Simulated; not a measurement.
# Os3Tb3In9, r2SCAN: a self-consistent calculation at fixed positions

Program: an electronic-structure code (development build), plane waves with its own PAW datasets. The cell is a known structure type with other elements put in, at an estimated volume. It was generated, and needn't be a real material.

## Input

Lengths are in Å, energies in eV and positions fractional. Keys for the starting density, mixing and convergence are left out.

```yaml
crystal:
  lattice:
    - [6.904567, 0.0, 0.0]
    - [0.0, 6.904567, 0.0]
    - [0.0, 0.0, 6.904567]
  atoms:
    - { symbol: Os, position: [0.0, 0.5, 0.5] }
    - { symbol: Os, position: [0.5, 0.0, 0.5] }
    - { symbol: Os, position: [0.5, 0.5, 0.0] }
    - { symbol: Tb, position: [0.5, 0.0, 0.0] }
    - { symbol: Tb, position: [0.0, 0.5, 0.0] }
    - { symbol: Tb, position: [0.0, 0.0, 0.5] }
    - { symbol: In, position: [0.0, 0.0, 0.0] }
    - { symbol: In, position: [0.29015, 0.29015, 0.29015] }
    - { symbol: In, position: [0.70985, 0.29015, 0.29015] }
    - { symbol: In, position: [0.70985, 0.70985, 0.29015] }
    - { symbol: In, position: [0.29015, 0.70985, 0.29015] }
    - { symbol: In, position: [0.29015, 0.70985, 0.70985] }
    - { symbol: In, position: [0.70985, 0.70985, 0.70985] }
    - { symbol: In, position: [0.70985, 0.29015, 0.70985] }
    - { symbol: In, position: [0.29015, 0.29015, 0.70985] }
kpoints:
  mp_grid: { grid: [3, 3, 3], shift: [0.5, 0.5, 0.5] }
magnetization:
  spin_polarized: false
scf:
  occupations: { method: fermi_dirac, width: 0.0645 }
hamiltonian:
  pseudopotentials: { kind: paw }
  xc: r2scan
basis:
  ecutwfc: 500
```

## Result

- Free energy: -114556.8851 eV per cell, -7637.1257 eV per atom (its zero depends on the PAW datasets)
- Energy extrapolated to zero smearing: -114556.7682 eV per cell
- Valence electrons: 222
- k-points at the start of the run: 14 (the crystal's symmetry wasn't imposed)
- Spin: not polarised

Electrons near each atom are the smooth valence density's integral over a sphere (radii in Å: Os 1.40, Tb 1.40, In 1.40). The spheres may overlap, only waves up to 11 Å⁻¹ are summed, and the values aren't ionic charges.

| Atom | Electrons |
|---|---|
| Os 1 | 14.72 |
| Os 2 | 14.72 |
| Os 3 | 14.72 |
| Tb 4 | 16.79 |
| Tb 5 | 16.79 |
| Tb 6 | 16.79 |
| In 7 | 11.42 |
| In 8 | 11.63 |
| In 9 | 11.64 |
| In 10 | 11.64 |
| In 11 | 11.64 |
| In 12 | 11.64 |
| In 13 | 11.63 |
| In 14 | 11.64 |
| In 15 | 11.64 |

Long-wave Fourier components of the smooth valence density, as its integral over the cell times exp(-iG·r), in electrons:

| h k l | d, Å | Re | Im |
|---|---|---|---|
| 0 0 1 | 6.905 | -8.87 | 0.00 |
| 0 1 0 | 6.905 | -8.87 | 0.00 |
| 1 0 0 | 6.905 | -8.87 | 0.00 |
| 0 1 1 | 4.882 | -12.8 | 0.00 |
| 0 1 -1 | 4.882 | -12.8 | 0.00 |
| 1 0 1 | 4.882 | -12.8 | 0.00 |
| 1 0 -1 | 4.882 | -12.8 | 0.00 |
| 1 1 0 | 4.882 | -12.8 | 0.00 |
| 1 -1 0 | 4.882 | -12.8 | 0.00 |
| 1 1 1 | 3.986 | 1.32 | 0.00 |
| 1 1 -1 | 3.986 | 1.36 | 0.00 |
| 1 -1 1 | 3.986 | 1.36 | 0.00 |
| 1 -1 -1 | 3.986 | 1.36 | 0.00 |
| 0 0 2 | 3.452 | 18.5 | 0.00 |

This state isn't known to be the ground state.
